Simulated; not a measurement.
# Se4Tb2Rb2, r2SCAN +U: a self-consistent calculation at fixed positions

Program: an electronic-structure code (development build), plane waves with its own PAW datasets. The cell is strained, with displaced atoms. It was generated, and needn't be a real material.

## Input

Lengths are in Å, energies in eV and positions fractional. Keys for the starting density, mixing and convergence are left out.

```yaml
crystal:
  lattice:
    - [6.286246, 3.681561, -0.007105]
    - [-2.086706, 3.666476, -0.007898]
    - [2.096155, 1.210591, 7.706628]
  atoms:
    - { symbol: Se, position: [0.265701, 0.519275, 0.699219] }
    - { symbol: Se, position: [0.771245, 0.993327, 0.6939] }
    - { symbol: Se, position: [0.235102, 0.992982, 0.296231] }
    - { symbol: Se, position: [0.739211, 0.495832, 0.302955] }
    - { symbol: Tb, position: [0.007988, 0.494265, 0.500632] }
    - { symbol: Tb, position: [0.499775, 0.016358, 0.502577] }
    - { symbol: Rb, position: [0.99068, 0.995587, 0.010684] }
    - { symbol: Rb, position: [0.500819, 0.51038, 0.004725] }
kpoints:
  mp_grid: { grid: [3, 4, 3], shift: [0.5, 0.0, 0.0] }
magnetization:
  spin_polarized: true
scf:
  occupations: { method: fermi_dirac, width: 0.0113 }
hamiltonian:
  pseudopotentials: { kind: paw }
  xc: r2scan
  hubbard:
    projectors: all-electron-ortho-atomic
    sites: [{ species: Tb, l: f, u_eff: 6.96 }]
basis:
  ecutwfc: 500
```

## Result

- Free energy: -48397.8584 eV per cell, -6049.7323 eV per atom (its zero depends on the PAW datasets)
- Energy extrapolated to zero smearing: -48397.8584 eV per cell
- Valence electrons: 120
- k-points at the start of the run: 19
- Spin: collinear
- Total spin moment of the cell: about 0.0 μB

Electrons near each atom are the smooth valence density's integral over a sphere (radii in Å: Se 1.40, Tb 1.40, Rb 1.40). The spheres may overlap, only waves up to 11 Å⁻¹ are summed, and the values aren't ionic charges. The spin moments are the program's own, from other spheres that don't overlap.

| Atom | Electrons | Spin moment, μB |
|---|---|---|
| Se 1 | 15.18 | -0.01 |
| Se 2 | 15.18 | 0.01 |
| Se 3 | 15.18 | 0.01 |
| Se 4 | 15.18 | -0.01 |
| Tb 5 | 16.61 | -6.03 |
| Tb 6 | 16.59 | 6.04 |
| Rb 7 | 7.48 | 0.00 |
| Rb 8 | 7.48 | 0.00 |

Long-wave Fourier components of the smooth valence density, as its integral over the cell times exp(-iG·r), in electrons:

| h k l | d, Å | Re | Im |
|---|---|---|---|
| 0 0 1 | 7.709 | -38.1 | -0.64 |
| 1 0 0 | 6.952 | 0.87 | -0.40 |
| 1 0 1 | 6.158 | -0.22 | -0.12 |
| 1 0 -1 | 4.533 | -0.35 | 0.51 |
| 0 1 0 | 4.218 | 0.02 | 0.95 |
| 1 0 2 | 3.901 | -0.87 | 0.50 |
| 0 0 2 | 3.854 | -2.63 | -2.56 |
| 0 1 -1 | 3.706 | 1.81 | 1.86 |
| 0 1 1 | 3.695 | -1.50 | 1.36 |
| 1 1 0 | 3.627 | -8.96 | 1.40 |
| 2 0 1 | 3.597 | -9.33 | 1.41 |
| 1 -1 0 | 3.586 | -12.5 | 0.06 |
| 1 1 1 | 3.494 | -11.9 | -1.75 |
| 2 0 0 | 3.476 | -11.9 | 0.95 |

This state isn't known to be the ground state. An open f shell has many self-consistent states, and a run often ends in a higher one.
